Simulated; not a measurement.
# Cd4Au4Eu4, a composed functional: a self-consistent calculation at fixed positions

Program: an electronic-structure code (development build), plane waves with its own PAW datasets. The cell is strained, with displaced atoms. It was generated, and needn't be a real material.

## Input

Lengths are in Å, energies in eV and positions fractional. Keys for the starting density, mixing and convergence are left out.

```yaml
crystal:
  lattice:
    - [7.482111, -0.000221, 0.128682]
    - [-0.000132, 4.546346, -0.03633]
    - [0.149708, -0.07084, 8.827131]
  atoms:
    - { symbol: Cd, position: [0.152716, 0.248035, 0.063424] }
    - { symbol: Cd, position: [0.35081, 0.762311, 0.556732] }
    - { symbol: Cd, position: [0.651276, 0.23701, 0.44176] }
    - { symbol: Cd, position: [0.855338, 0.733982, 0.93648] }
    - { symbol: Au, position: [0.261157, 0.261821, 0.372901] }
    - { symbol: Au, position: [0.238219, 0.756641, 0.881017] }
    - { symbol: Au, position: [0.760549, 0.24835, 0.12376] }
    - { symbol: Au, position: [0.746636, 0.752317, 0.625266] }
    - { symbol: Eu, position: [0.03364, 0.253823, 0.693961] }
    - { symbol: Eu, position: [0.462871, 0.762487, 0.184951] }
    - { symbol: Eu, position: [0.536574, 0.256771, 0.815198] }
    - { symbol: Eu, position: [0.964753, 0.728188, 0.315075] }
kpoints:
  mp_grid: { grid: [3, 4, 2], shift: [0.0, 0.0, 0.0] }
magnetization:
  spin_polarized: false
scf:
  occupations: { method: fermi_dirac }
  lower_state_search: "off"
hamiltonian:
  pseudopotentials: { kind: paw }
  xc: { exchange: { slater: 0.83, rpbe: 0.17 }, correlation: lda }
basis:
  ecutwfc: 420
```

## Result

- Free energy: -118770.9241 eV per cell, -9897.5770 eV per atom (its zero depends on the PAW datasets)
- Energy extrapolated to zero smearing: -118769.1202 eV per cell
- Valence electrons: 224
- k-points at the start of the run: 14
- Spin: not polarised

Electrons near each atom are the smooth valence density's integral over a sphere (radii in Å: Cd 1.40, Au 1.40, Eu 1.40). The spheres may overlap, only waves up to 11 Å⁻¹ are summed, and the values aren't ionic charges.

| Atom | Electrons |
|---|---|
| Cd 1 | 18.81 |
| Cd 2 | 18.77 |
| Cd 3 | 18.78 |
| Cd 4 | 18.81 |
| Au 5 | 17.87 |
| Au 6 | 17.87 |
| Au 7 | 17.86 |
| Au 8 | 17.87 |
| Eu 9 | 14.70 |
| Eu 10 | 14.71 |
| Eu 11 | 14.70 |
| Eu 12 | 14.70 |

Long-wave Fourier components of the smooth valence density, as its integral over the cell times exp(-iG·r), in electrons:

| h k l | d, Å | Re | Im |
|---|---|---|---|
| 0 0 1 | 8.822 | 1.06 | -0.37 |
| 1 0 0 | 7.479 | 1.24 | -0.27 |
| 1 0 1 | 5.803 | 18.5 | -0.02 |
| 1 0 -1 | 5.611 | 22.4 | -2.56 |
| 0 1 0 | 4.546 | -0.55 | -0.19 |
| 0 0 2 | 4.411 | 13.0 | 1.25 |
| 0 1 -1 | 4.068 | 18.4 | -1.00 |
| 0 1 1 | 4.015 | -21.5 | -0.20 |
| 1 1 0 | 3.885 | -3.89 | -0.02 |
| 1 -1 0 | 3.884 | -4.97 | -2.26 |
| 1 0 2 | 3.858 | 12.8 | -0.02 |
| 1 0 -2 | 3.744 | -15.6 | -1.51 |
| 2 0 0 | 3.739 | -32.4 | 2.01 |
| 1 -1 1 | 3.597 | 6.46 | -0.19 |

This state isn't known to be the ground state.
